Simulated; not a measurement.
# Tm2Sb2, PBE +U: a self-consistent calculation at fixed positions

Program: an electronic-structure code (development build), plane waves with its own PAW datasets. The cell matches entry 9008752 of the Crystallography Open Database, at 1.026 times its volume per atom.

## Input

Lengths are in Å, energies in eV and positions fractional. Keys for the starting density, mixing and convergence are left out.

```yaml
crystal:
  lattice:
    - [3.06717257, 3.06717257, 6.13434513]
    - [6.13434513, 3.06717257, 3.06717257]
    - [3.06717257, 6.13434513, 3.06717257]
  atoms:
    - { symbol: Tm, position: [0.0, 0.0, 0.0], spin: 2.0 }
    - { symbol: Tm, position: [0.5, 0.5, 0.5], spin: -2.0 }
    - { symbol: Sb, position: [0.25, 0.25, 0.25] }
    - { symbol: Sb, position: [0.75, 0.75, 0.75] }
kpoints:
  mp_grid: { grid: [5, 5, 5], shift: [0.0, 0.0, 0.0] }
magnetization:
  spin_polarized: true
scf:
  occupations: { method: fermi_dirac }
hamiltonian:
  pseudopotentials: { kind: paw }
  xc: pbe
  hubbard: { projectors: atomic, sites: [{ species: Tm, l: f, u_eff: 4.78 }] }
basis:
  ecutwfc: 420
```

## Result

- Free energy: -38794.4057 eV per cell, -9698.6014 eV per atom (its zero depends on the PAW datasets)
- Energy extrapolated to zero smearing: -38794.3212 eV per cell
- Valence electrons: 76
- k-points at the start of the run: 63 (the crystal's symmetry wasn't imposed)
- Spin: collinear
- Total spin moment of the cell: about 0.0 μB

Electrons near each atom are the smooth valence density's integral over a sphere (radii in Å: Tm 1.40, Sb 1.40). The spheres may overlap, only waves up to 11 Å⁻¹ are summed, and the values aren't ionic charges. The spin moments are the program's own, from other spheres that don't overlap.

| Atom | Electrons | Spin moment, μB |
|---|---|---|
| Tm 1 | 20.79 | 1.52 |
| Tm 2 | 20.79 | -1.52 |
| Sb 3 | 13.23 | 0.00 |
| Sb 4 | 13.23 | 0.00 |

Long-wave Fourier components of the smooth valence density, as its integral over the cell times exp(-iG·r), in electrons:

| h k l | d, Å | Re | Im |
|---|---|---|---|
| 2 2 2 | 3.542 | 13.9 | 0.00 |
| 0 1 1 | 3.542 | 13.9 | 0.00 |
| 1 1 0 | 3.542 | 13.9 | 0.00 |
| 1 0 1 | 3.542 | 13.9 | 0.00 |
| 1 1 2 | 3.067 | 49.9 | 0.00 |
| 2 1 1 | 3.067 | 49.9 | 0.00 |
| 1 2 1 | 3.067 | 49.9 | 0.00 |
| 2 3 3 | 2.169 | 37.8 | 0.00 |
| 3 2 3 | 2.169 | 37.8 | 0.00 |
| 3 3 2 | 2.169 | 37.8 | 0.00 |
| 0 1 -1 | 2.169 | 37.8 | 0.00 |
| 1 0 -1 | 2.169 | 37.8 | 0.00 |
| 1 -1 0 | 2.169 | 37.8 | 0.00 |
| 3 3 4 | 1.850 | 11.0 | 0.00 |

This state isn't known to be the ground state. An open f shell has many self-consistent states, and a run often ends in a higher one.
